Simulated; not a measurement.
# NiO3Y, r2SCAN: a self-consistent calculation at fixed positions

Program: an electronic-structure code (development build), plane waves with its own PAW datasets. The cell is a known structure type with other elements put in, at an estimated volume. It was generated, and needn't be a real material.

## Input

Lengths are in Å, energies in eV and positions fractional. Keys for the starting density, mixing and convergence are left out.

```yaml
crystal:
  lattice:
    - [3.8155583, 0.0, 0.0]
    - [0.0, 3.8155583, 0.0]
    - [0.0, 0.0, 3.8155583]
  atoms:
    - { symbol: Ni, position: [0.0, 0.0, 0.0], spin: 3.0 }
    - { symbol: O, position: [0.5, 0.0, 0.0] }
    - { symbol: O, position: [0.0, 0.5, 0.0] }
    - { symbol: O, position: [0.0, 0.0, 0.5] }
    - { symbol: "Y", position: [0.5, 0.5, 0.5] }
kpoints:
  mp_grid: { grid: [5, 5, 5], shift: [0.0, 0.0, 0.0] }
magnetization:
  spin_polarized: true
scf:
  occupations: { method: fermi_dirac, width: 0.0377 }
hamiltonian:
  pseudopotentials: { kind: paw }
  xc: r2scan
basis:
  ecutwfc: 500
```

## Result

- Free energy: -11414.3364 eV per cell, -2282.8673 eV per atom (its zero depends on the PAW datasets)
- Energy extrapolated to zero smearing: -11414.3348 eV per cell
- Valence electrons: 47
- k-points at the start of the run: 10
- Spin: collinear
- Total spin moment of the cell: about 1.0 μB

Electrons near each atom are the smooth valence density's integral over a sphere (radii in Å: Ni 1.38, O 0.95, Y 1.40). The spheres may overlap, only waves up to 11 Å⁻¹ are summed, and the values aren't ionic charges. The spin moments are the program's own, from other spheres that don't overlap.

| Atom | Electrons | Spin moment, μB |
|---|---|---|
| Ni 1 | 18.72 | 1.00 |
| O 2 | 5.71 | -0.01 |
| O 3 | 5.71 | -0.01 |
| O 4 | 5.71 | -0.01 |
| Y 5 | 8.55 | 0.00 |

Long-wave Fourier components of the smooth valence density, as the integral over the cell of the density times exp(-iG·r), in electrons:

| h k l | d, Å | Re | Im |
|---|---|---|---|
| 0 0 1 | 3.816 | 13.3 | 0.00 |
| 0 1 0 | 3.816 | 13.3 | 0.00 |
| 1 0 0 | 3.816 | 13.3 | 0.00 |
| 0 1 1 | 2.698 | 13.0 | 0.00 |
| 0 1 -1 | 2.698 | 13.0 | 0.00 |
| 1 0 1 | 2.698 | 13.0 | 0.00 |
| 1 0 -1 | 2.698 | 13.0 | 0.00 |
| 1 1 0 | 2.698 | 13.0 | 0.00 |
| 1 -1 0 | 2.698 | 13.0 | 0.00 |
| 1 1 1 | 2.203 | -2.46 | 0.00 |
| 1 1 -1 | 2.203 | -2.46 | 0.00 |
| 1 -1 1 | 2.203 | -2.46 | 0.00 |
| 1 -1 -1 | 2.203 | -2.46 | 0.00 |
| 0 0 2 | 1.908 | 21.0 | 0.00 |

This state isn't known to be the ground state.
